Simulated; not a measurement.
# Ru4Sm6Sn4, PBEsol +U: a self-consistent calculation at fixed positions

Program: an electronic-structure code (development build), plane waves with its own PAW datasets. The cell is a known structure type with other elements put in, at an estimated volume. It was generated, and needn't be a real material.

## Input

Lengths are in Å, energies in eV and positions fractional. Keys for the starting density, mixing and convergence are left out.

```yaml
crystal:
  lattice:
    - [4.274725, 0.0, 0.0]
    - [2.137363, -5.526498, 0.0]
    - [0.0, 0.0, -13.851512]
  atoms:
    - { symbol: Ru, position: [0.81472, 0.37056, 0.75] }
    - { symbol: Ru, position: [0.18528, 0.62944, 0.25] }
    - { symbol: Sm, position: [0.5176, 0.9648, 0.75] }
    - { symbol: Sm, position: [0.4824, 0.0352, 0.25] }
    - { symbol: Sn, position: [0.9393, 0.1214, 0.9112] }
    - { symbol: Sn, position: [0.0607, 0.8786, 0.4112] }
    - { symbol: Sn, position: [0.0607, 0.8786, 0.0888] }
    - { symbol: Sn, position: [0.9393, 0.1214, 0.5888] }
    - { symbol: Ru, position: [0.5, 0.0, 0.0] }
    - { symbol: Ru, position: [0.5, 0.0, 0.5] }
    - { symbol: Sm, position: [0.22592, 0.54816, 0.89607] }
    - { symbol: Sm, position: [0.77408, 0.45184, 0.39607] }
    - { symbol: Sm, position: [0.77408, 0.45184, 0.10393] }
    - { symbol: Sm, position: [0.22592, 0.54816, 0.60393] }
kpoints:
  mp_grid: { grid: [5, 3, 2], shift: [0.5, 0.5, 0.5] }
magnetization:
  spin_polarized: false
scf:
  occupations: { method: fermi_dirac }
hamiltonian:
  pseudopotentials: { kind: paw }
  xc: pbesol
  hubbard:
    projectors: all-electron-ortho-atomic
    sites: [{ species: Sm, l: f, u: 3.07, j: 0.88 }]
basis:
  ecutwfc: 420
```

## Result

- Free energy: -95909.1261 eV per cell, -6850.6519 eV per atom (its zero depends on the PAW datasets)
- Energy extrapolated to zero smearing: -95908.7375 eV per cell
- Valence electrons: 216
- k-points at the start of the run: 15 (the crystal's symmetry wasn't imposed)
- Spin: not polarised

Electrons near each atom are the smooth valence density's integral over a sphere (radii in Å: Ru 1.40, Sm 1.40, Sn 1.40). The spheres may overlap, only waves up to 11 Å⁻¹ are summed, and the values aren't ionic charges.

| Atom | Electrons |
|---|---|
| Ru 1 | 15.16 |
| Ru 2 | 15.16 |
| Sm 3 | 13.76 |
| Sm 4 | 13.76 |
| Sn 5 | 12.69 |
| Sn 6 | 12.69 |
| Sn 7 | 12.69 |
| Sn 8 | 12.69 |
| Ru 9 | 15.30 |
| Ru 10 | 15.30 |
| Sm 11 | 13.77 |
| Sm 12 | 13.77 |
| Sm 13 | 13.77 |
| Sm 14 | 13.77 |

Eigenvalues of the Hubbard occupation matrices (for one spin):

- Sm 3 4f: 0.01 0.01 0.01 0.01 0.93 0.93 0.94
- Sm 4 4f: 0.01 0.01 0.01 0.01 0.93 0.93 0.94
- Sm 11 4f: 0.01 0.01 0.01 0.01 0.92 0.93 0.94
- Sm 12 4f: 0.01 0.01 0.01 0.01 0.92 0.93 0.94
- Sm 13 4f: 0.01 0.01 0.01 0.01 0.92 0.93 0.94
- Sm 14 4f: 0.01 0.01 0.01 0.01 0.92 0.93 0.94

Long-wave Fourier components of the smooth valence density, as its integral over the cell times exp(-iG·r), in electrons:

| h k l | d, Å | Re | Im |
|---|---|---|---|
| 0 0 2 | 6.926 | 8.60 | 0.00 |
| 0 1 0 | 5.527 | 18.2 | 0.00 |
| 0 1 1 | 5.133 | 21.6 | 0.00 |
| 0 1 -1 | 5.133 | -21.6 | 0.00 |
| 0 1 2 | 4.320 | 21.6 | 0.00 |
| 0 1 -2 | 4.320 | 21.6 | 0.00 |
| 1 1 0 | 3.987 | 7.55 | 0.00 |
| 1 0 0 | 3.987 | 7.55 | 0.00 |
| 1 1 1 | 3.831 | 6.01 | 0.00 |
| 1 1 -1 | 3.831 | -6.01 | 0.00 |
| 1 0 1 | 3.831 | -5.99 | 0.00 |
| 1 0 -1 | 3.831 | 5.98 | 0.00 |
| 0 1 3 | 3.543 | 2.66 | 0.00 |
| 0 1 -3 | 3.543 | -2.66 | 0.00 |

This state isn't known to be the ground state.
